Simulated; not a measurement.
# P2Ni2Y, PBE +U with spin-orbit coupling: a self-consistent calculation at fixed positions

Program: an electronic-structure code (development build), plane waves with its own PAW datasets. The cell is strained, with displaced atoms. It was generated, and needn't be a real material.

## Input

Lengths are in Å, energies in eV and positions fractional. Keys for the starting density, mixing and convergence are left out.

```yaml
crystal:
  lattice:
    - [-0.075126, 3.777964, -0.032447]
    - [3.773717, -0.075126, 0.044313]
    - [1.795716, 1.890652, -4.593121]
  atoms:
    - { symbol: P, position: [0.370099, 0.370486, 0.260252] }
    - { symbol: P, position: [0.629087, 0.61361, 0.752934] }
    - { symbol: Ni, position: [0.752657, 0.253011, 0.503724], spin: 2, spin_axis: [0.33999, 0.35797, -0.86964] }
    - { symbol: Ni, position: [0.243919, 0.739815, 0.494299], spin: 2, spin_axis: [0.33999, 0.35797, -0.86964] }
    - { symbol: "Y", position: [0.012162, 0.018941, 0.999027] }
kpoints:
  mp_grid: { grid: [5, 5, 4], shift: [0.0, 0.5, 0.0] }
magnetization:
  noncollinear: true
  spin_orbit: true
scf:
  occupations: { method: gaussian, width: 0.0446 }
hamiltonian:
  pseudopotentials: { kind: paw_fr }
  xc: pbe
  hubbard:
    projectors: all-electron-ortho-atomic
    sites: [{ species: Ni, l: d, u_eff: 5.02 }]
basis:
  ecutwfc: 420
```

## Result

- Free energy: -17041.0548 eV per cell, -3408.2110 eV per atom (its zero depends on the PAW datasets)
- Energy extrapolated to zero smearing: -17041.0540 eV per cell
- Valence electrons: 57
- k-points at the start of the run: 100
- Spin: spinor wavefunctions, with every site's spin moment under 0.01 μB

Electrons near each atom are the smooth valence density's integral over a sphere (radii in Å: P 1.39, Ni 1.38, Y 1.40). The spheres may overlap, only waves up to 11 Å⁻¹ are summed, and the values aren't ionic charges.

| Atom | Electrons |
|---|---|
| P 1 | 5.38 |
| P 2 | 5.29 |
| Ni 3 | 18.59 |
| Ni 4 | 18.59 |
| Y 5 | 9.08 |

Eigenvalues of the Hubbard occupation matrices (spin and orbital together):

- Ni 3 3d: 0.88 0.88 0.89 0.89 0.89 0.89 0.93 0.93 0.95 0.95
- Ni 4 3d: 0.88 0.88 0.89 0.89 0.90 0.90 0.93 0.93 0.95 0.95

Long-wave Fourier components of the smooth valence density, as its integral over the cell times exp(-iG·r), in electrons:

| h k l | d, Å | Re | Im |
|---|---|---|---|
| 0 0 1 | 4.598 | -24.2 | -0.15 |
| 0 1 0 | 3.517 | 1.55 | -0.96 |
| 1 0 1 | 3.513 | 1.17 | -0.35 |
| 1 0 0 | 3.473 | 3.76 | -0.48 |
| 0 1 1 | 3.461 | 5.07 | -0.68 |
| 1 -1 0 | 2.722 | -18.7 | 0.37 |
| 1 1 1 | 2.617 | -18.6 | -1.81 |
| 0 1 -1 | 2.405 | 5.49 | -0.36 |
| 1 0 2 | 2.399 | 7.32 | -0.31 |
| 1 -1 1 | 2.372 | 27.9 | 0.05 |
| 1 0 -1 | 2.361 | 5.11 | -0.25 |
| 0 1 2 | 2.352 | 2.61 | -0.53 |
| 1 -1 -1 | 2.314 | 27.1 | -0.29 |
| 0 0 2 | 2.299 | 25.4 | 0.49 |

This state isn't known to be the ground state.
